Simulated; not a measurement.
# Ni5Er, PBEsol: a self-consistent calculation at fixed positions

Program: an electronic-structure code (development build), plane waves with its own PAW datasets. The cell is a known structure type with other elements put in, at an estimated volume. It was generated, and needn't be a real material.

## Input

Lengths are in Å, energies in eV and positions fractional. Keys for the starting density, mixing and convergence are left out.

```yaml
crystal:
  lattice:
    - [4.79554694, 0.0, 0.0]
    - [-2.39777347, 4.15306668, 0.0]
    - [0.0, 0.0, 3.9744754]
  atoms:
    - { symbol: Ni, position: [0.5, 0.0, 0.5], spin: 2, spin_axis: [0.0, 0.0, 1.0] }
    - { symbol: Ni, position: [0.5, 0.5, 0.5], spin: 2, spin_axis: [0.0, 0.0, 1.0] }
    - { symbol: Ni, position: [0.0, 0.5, 0.5], spin: 2, spin_axis: [0.0, 0.0, 1.0] }
    - { symbol: Er, position: [0.0, 0.0, 0.0], spin: 3, spin_axis: [0.0, 0.0, 1.0] }
    - { symbol: Ni, position: [0.3333, 0.6667, 0.0], spin: 2, spin_axis: [0.0, 0.0, 1.0] }
    - { symbol: Ni, position: [0.6666, 0.3333, 0.0], spin: 2, spin_axis: [0.0, 0.0, 1.0] }
kpoints:
  mp_grid: { grid: [4, 4, 5], shift: [0.0, 0.0, 0.0] }
magnetization:
  noncollinear: true
  spin_orbit: false
scf:
  occupations: { method: fermi_dirac }
hamiltonian:
  pseudopotentials: { kind: paw }
  xc: pbesol
basis:
  ecutwfc: 420
```

## Result

- Free energy: -40999.9844 eV per cell, -6833.3307 eV per atom (its zero depends on the PAW datasets)
- Energy extrapolated to zero smearing: -40999.8204 eV per cell
- Valence electrons: 112
- k-points at the start of the run: 21
- Spin: spinor wavefunctions
- Total spin moment of the cell: about (0.0, 0.0, 4.2) μB

Electrons near each atom are the smooth valence density's integral over a sphere (radii in Å: Ni 1.38, Er 1.40). The spheres may overlap, only waves up to 11 Å⁻¹ are summed, and the values aren't ionic charges. The spin moments are the program's own, under a smooth weight round each atom that overlaps its neighbours', so an atom can show some of a neighbour's spin and they needn't add up to the total.

| Atom | Electrons | Spin moment (x, y, z), μB |
|---|---|---|
| Ni 1 | 17.92 | 0.00, 0.00, 0.33 |
| Ni 2 | 17.91 | 0.00, 0.00, 0.33 |
| Ni 3 | 17.91 | 0.00, 0.00, 0.33 |
| Er 4 | 20.13 | 0.00, 0.00, 2.57 |
| Ni 5 | 17.91 | 0.00, 0.00, 0.32 |
| Ni 6 | 17.91 | 0.00, 0.00, 0.32 |

Long-wave Fourier components of the smooth valence density, as its integral over the cell times exp(-iG·r), in electrons:

| h k l | d, Å | Re | Im |
|---|---|---|---|
| 0 1 0 | 4.153 | -13.6 | 0.00 |
| 1 0 0 | 4.153 | -13.6 | 0.00 |
| 1 -1 0 | 4.153 | -13.6 | 0.00 |
| 0 0 1 | 3.974 | 1.74 | 0.00 |
| 0 1 1 | 2.871 | 14.0 | 0.00 |
| 0 1 -1 | 2.871 | 14.0 | 0.00 |
| 1 0 1 | 2.871 | 14.0 | 0.00 |
| 1 0 -1 | 2.871 | 14.0 | 0.00 |
| 1 -1 1 | 2.871 | 14.0 | 0.00 |
| 1 -1 -1 | 2.871 | 14.0 | 0.00 |
| 1 1 0 | 2.398 | 24.1 | 0.01 |
| 1 -2 0 | 2.398 | 24.1 | 0.01 |
| 2 -1 0 | 2.398 | 24.1 | 0.02 |
| 0 2 0 | 2.076 | 32.0 | 0.00 |

This state isn't known to be the ground state. An open f shell has many self-consistent states, and a run often ends in a higher one.
